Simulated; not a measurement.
# GdBi2O4I, revPBE: a self-consistent calculation at fixed positions

Program: an electronic-structure code (development build), plane waves with its own PAW datasets. The cell matches entry 1526543 of the Crystallography Open Database, at 1.046 times its volume per atom.

## Input

Lengths are in Å, energies in eV and positions fractional. Keys for the starting density, mixing and convergence are left out.

```yaml
crystal:
  lattice:
    - [3.984465, 0.0, 0.0]
    - [0.0, 3.984465, 0.0]
    - [0.0, 0.0, 9.721377]
  atoms:
    - { symbol: Gd, position: [0.0, 0.0, 0.0] }
    - { symbol: Bi, position: [0.5, 0.5, 0.7396] }
    - { symbol: Bi, position: [0.5, 0.5, 0.2604] }
    - { symbol: O, position: [0.5, 0.0, 0.856] }
    - { symbol: O, position: [0.0, 0.5, 0.856] }
    - { symbol: O, position: [0.5, 0.0, 0.144] }
    - { symbol: O, position: [0.0, 0.5, 0.144] }
    - { symbol: I, position: [0.0, 0.0, 0.5] }
kpoints:
  mp_grid: { grid: [5, 5, 2], shift: [0.5, 0.5, 0.0] }
magnetization:
  spin_polarized: false
scf:
  occupations: { method: fermi_dirac }
  lower_state_search: "off"
hamiltonian:
  pseudopotentials: { kind: paw }
  xc: revpbe
basis:
  ecutwfc: 420
```

## Result

- Free energy: -43946.7632 eV per cell, -5493.3454 eV per atom (its zero depends on the PAW datasets)
- Energy extrapolated to zero smearing: -43946.4251 eV per cell
- Valence electrons: 89
- k-points at the start of the run: 12
- Spin: not polarised

Electrons near each atom are the smooth valence density's integral over a sphere (radii in Å: Gd 1.40, Bi 1.40, O 0.95, I 1.40). The spheres may overlap, only waves up to 11 Å⁻¹ are summed, and the values aren't ionic charges.

| Atom | Electrons |
|---|---|
| Gd 1 | 15.80 |
| Bi 2 | 12.64 |
| Bi 3 | 12.64 |
| O 4 | 5.65 |
| O 5 | 5.65 |
| O 6 | 5.65 |
| O 7 | 5.65 |
| I 8 | 15.13 |

Long-wave Fourier components of the smooth valence density, as its integral over the cell times exp(-iG·r), in electrons:

| h k l | d, Å | Re | Im |
|---|---|---|---|
| 0 0 1 | 9.721 | 13.5 | 0.00 |
| 0 0 2 | 4.861 | 0.41 | 0.00 |
| 0 1 0 | 3.985 | 5.42 | 0.00 |
| 1 0 0 | 3.985 | 5.42 | 0.00 |
| 0 1 1 | 3.687 | 1.75 | 0.00 |
| 0 1 -1 | 3.687 | 1.75 | 0.00 |
| 1 0 1 | 3.687 | 1.75 | 0.00 |
| 1 0 -1 | 3.687 | 1.75 | 0.00 |
| 0 0 3 | 3.240 | -13.6 | 0.00 |
| 0 1 2 | 3.082 | 37.1 | 0.00 |
| 0 1 -2 | 3.082 | 37.1 | 0.00 |
| 1 0 2 | 3.082 | 37.1 | 0.00 |
| 1 0 -2 | 3.082 | 37.1 | 0.00 |
| 1 1 0 | 2.817 | 16.7 | 0.00 |

This state isn't known to be the ground state.
